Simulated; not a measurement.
# LaBAl2Ru2, a composed functional: a self-consistent calculation at fixed positions

Program: an electronic-structure code (development build), plane waves with its own PAW datasets. The cell matches entry 4315144 of the Crystallography Open Database, at 1.001 times its volume per atom.

## Input

Lengths are in Å, energies in eV and positions fractional. Keys for the starting density, mixing and convergence are left out.

```yaml
crystal:
  lattice:
    - [4.211367, 0.0, 0.0]
    - [0.0, 4.211367, 0.0]
    - [0.0, 0.0, 5.662466]
  atoms:
    - { symbol: La, position: [0.0, 0.0, 0.5] }
    - { symbol: B, position: [0.0, 0.0, 0.0] }
    - { symbol: Al, position: [0.5, 0.5, 0.2537] }
    - { symbol: Al, position: [0.5, 0.5, 0.7463] }
    - { symbol: Ru, position: [0.0, 0.5, 0.0] }
    - { symbol: Ru, position: [0.5, 0.0, 0.0] }
kpoints:
  mp_grid: { grid: [4, 4, 3], shift: [0.5, 0.5, 0.5] }
magnetization:
  spin_polarized: false
scf:
  occupations: { method: gaussian, width: 0.0457 }
  lower_state_search: "off"
hamiltonian:
  pseudopotentials: { kind: paw }
  xc: { exchange: { slater: 0.9, rpw86: 0.1 }, correlation: pbesol }
basis:
  ecutwfc: 420
```

## Result

- Free energy: -18694.3227 eV per cell, -3115.7204 eV per atom (its zero depends on the PAW datasets)
- Energy extrapolated to zero smearing: -18694.3192 eV per cell
- Valence electrons: 52
- k-points at the start of the run: 6
- Spin: not polarised

Electrons near each atom are the smooth valence density's integral over a sphere (radii in Å: La 1.40, B 1.15, Al 1.40, Ru 1.40). The spheres may overlap, only waves up to 11 Å⁻¹ are summed, and the values aren't ionic charges.

| Atom | Electrons |
|---|---|
| La 1 | 8.22 |
| B 2 | 3.11 |
| Al 3 | 2.40 |
| Al 4 | 2.40 |
| Ru 5 | 15.45 |
| Ru 6 | 15.45 |

Long-wave Fourier components of the smooth valence density, as its integral over the cell times exp(-iG·r), in electrons:

| h k l | d, Å | Re | Im |
|---|---|---|---|
| 0 0 1 | 5.662 | 21.9 | 0.00 |
| 0 1 0 | 4.211 | 5.65 | 0.00 |
| 1 0 0 | 4.211 | 5.65 | 0.00 |
| 0 1 1 | 3.379 | -3.20 | 0.00 |
| 0 1 -1 | 3.379 | -3.20 | 0.00 |
| 1 0 1 | 3.379 | -3.20 | 0.00 |
| 1 0 -1 | 3.379 | -3.20 | 0.00 |
| 1 1 0 | 2.978 | -12.9 | 0.00 |
| 1 -1 0 | 2.978 | -12.9 | 0.00 |
| 0 0 2 | 2.831 | 22.1 | 0.00 |
| 1 1 1 | 2.636 | -18.8 | 0.00 |
| 1 1 -1 | 2.636 | -18.8 | 0.00 |
| 1 -1 1 | 2.636 | -18.8 | 0.00 |
| 1 -1 -1 | 2.636 | -18.8 | 0.00 |

This state isn't known to be the ground state.
